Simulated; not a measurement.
# S4Rb4Zr2, PBE: a self-consistent calculation at fixed positions

Program: an electronic-structure code (development build), plane waves with its own PAW datasets. The cell is a known structure type with other elements put in, then strained and with its atoms displaced. It was generated, and needn't be a real material.

## Input

Lengths are in Å, energies in eV and positions fractional. Keys for the starting density, mixing and convergence are left out.

```yaml
crystal:
  lattice:
    - [0.126537, 0.060899, 6.474409]
    - [7.463667, 0.096821, 0.143101]
    - [3.75792, 6.746138, -3.102095]
  atoms:
    - { symbol: S, position: [0.898264, 0.306573, 0.775069] }
    - { symbol: S, position: [0.10769, 0.71973, 0.194058] }
    - { symbol: S, position: [0.601615, 0.092372, 0.197565] }
    - { symbol: S, position: [0.402742, 0.91308, 0.804414] }
    - { symbol: Rb, position: [0.155091, 0.20727, 0.284942] }
    - { symbol: Rb, position: [0.857641, 0.804547, 0.715342] }
    - { symbol: Rb, position: [0.351606, 0.50243, 0.698621] }
    - { symbol: Rb, position: [0.654011, 0.502273, 0.295487] }
    - { symbol: Zr, position: [0.228305, 0.995574, 0.985429] }
    - { symbol: Zr, position: [0.74036, 0.996127, 0.993697] }
kpoints:
  mp_grid: { grid: [3, 3, 3], shift: [0.5, 0.5, 0.0] }
magnetization:
  spin_polarized: false
scf:
  occupations: { method: fermi_dirac }
  lower_state_search: "off"
hamiltonian:
  pseudopotentials: { kind: paw }
  xc: pbe
basis:
  ecutwfc: 420
```

## Result

- Free energy: -25055.4866 eV per cell, -2505.5487 eV per atom (its zero depends on the PAW datasets)
- Energy extrapolated to zero smearing: -25055.3738 eV per cell
- Valence electrons: 84
- k-points at the start of the run: 14
- Spin: not polarised

Electrons near each atom are the smooth valence density's integral over a sphere (radii in Å: S 1.32, Rb 1.40, Zr 1.40). The spheres may overlap, only waves up to 11 Å⁻¹ are summed, and the values aren't ionic charges.

| Atom | Electrons |
|---|---|
| S 1 | 5.34 |
| S 2 | 5.46 |
| S 3 | 5.32 |
| S 4 | 5.45 |
| Rb 5 | 7.46 |
| Rb 6 | 7.48 |
| Rb 7 | 7.47 |
| Rb 8 | 7.47 |
| Zr 9 | 10.28 |
| Zr 10 | 10.19 |

Long-wave Fourier components of the smooth valence density, as its integral over the cell times exp(-iG·r), in electrons:

| h k l | d, Å | Re | Im |
|---|---|---|---|
| 0 0 1 | 6.726 | 18.8 | 1.50 |
| 0 1 1 | 6.595 | 16.7 | 2.57 |
| 0 1 0 | 6.452 | 15.9 | 0.63 |
| 1 0 0 | 5.872 | 0.70 | -0.13 |
| 1 0 -1 | 5.790 | 0.66 | -0.92 |
| 1 1 0 | 4.983 | 0.66 | 0.19 |
| 1 -1 -1 | 4.797 | 1.12 | -0.30 |
| 1 1 1 | 4.064 | -3.19 | 0.71 |
| 1 1 -1 | 3.945 | 3.09 | 0.28 |
| 1 -1 -2 | 3.911 | -5.11 | -0.44 |
| 1 -1 0 | 3.900 | 3.46 | -0.48 |
| 0 1 2 | 3.887 | 23.2 | 3.40 |
| 0 1 -1 | 3.800 | 25.9 | 0.25 |
| 0 2 1 | 3.729 | -3.07 | 2.64 |

This state isn't known to be the ground state.
